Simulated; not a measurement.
# SbKSe2, r2SCAN: a self-consistent calculation at fixed positions

Program: an electronic-structure code (development build), plane waves with its own PAW datasets. The cell is a known structure type with other elements put in, then strained and with its atoms displaced. It was generated, and needn't be a real material.

## Input

Lengths are in Å, energies in eV and positions fractional. Keys for the starting density, mixing and convergence are left out.

```yaml
crystal:
  lattice:
    - [4.101046, 0.027967, 0.111272]
    - [-2.026303, 3.772983, -0.054323]
    - [-1.84215, 1.251064, 7.681246]
  atoms:
    - { symbol: Sb, position: [0.482662, 0.464493, 0.504562] }
    - { symbol: K, position: [0.034406, 0.936672, 0.978346] }
    - { symbol: Se, position: [0.219369, 0.720642, 0.730026] }
    - { symbol: Se, position: [0.672595, 0.226945, 0.280086] }
kpoints:
  mp_grid: { grid: [5, 5, 3], shift: [0.0, 0.0, 0.5] }
magnetization:
  spin_polarized: false
scf:
  occupations: { method: fermi_dirac, width: 0.0331 }
  lower_state_search: "off"
hamiltonian:
  pseudopotentials: { kind: paw }
  xc: r2scan
basis:
  ecutwfc: 500
```

## Result

- Free energy: -19000.2024 eV per cell, -4750.0506 eV per atom (its zero depends on the PAW datasets)
- Energy extrapolated to zero smearing: -19000.2024 eV per cell
- Valence electrons: 56
- k-points at the start of the run: 38
- Spin: not polarised

Electrons near each atom are the smooth valence density's integral over a sphere (radii in Å: Sb 1.40, K 1.40, Se 1.40). The spheres may overlap, only waves up to 11 Å⁻¹ are summed, and the values aren't ionic charges.

| Atom | Electrons |
|---|---|
| Sb 1 | 12.77 |
| K 2 | 7.90 |
| Se 3 | 15.01 |
| Se 4 | 14.99 |

Long-wave Fourier components of the smooth valence density, as the integral over the cell of the density times exp(-iG·r), in electrons:

| h k l | d, Å | Re | Im |
|---|---|---|---|
| 0 0 1 | 7.728 | -10.3 | 1.62 |
| 0 0 2 | 3.864 | -7.65 | 2.56 |
| 0 1 0 | 3.737 | -4.96 | 0.01 |
| 1 0 0 | 3.606 | -7.56 | -3.59 |
| 0 1 1 | 3.600 | -8.90 | 1.73 |
| 1 -1 -1 | 3.517 | 1.87 | -1.55 |
| 1 -1 0 | 3.469 | -8.78 | -8.47 |
| 1 0 -1 | 3.413 | -6.13 | -8.77 |
| 0 1 -1 | 3.170 | 36.0 | 8.03 |
| 1 0 1 | 3.139 | 35.7 | 7.11 |
| 1 -1 -2 | 2.987 | 30.6 | 0.24 |
| 0 1 2 | 2.933 | 2.37 | 2.36 |
| 1 -1 1 | 2.901 | -4.31 | -1.10 |
| 1 0 -2 | 2.792 | 4.48 | 0.03 |

This state isn't known to be the ground state.
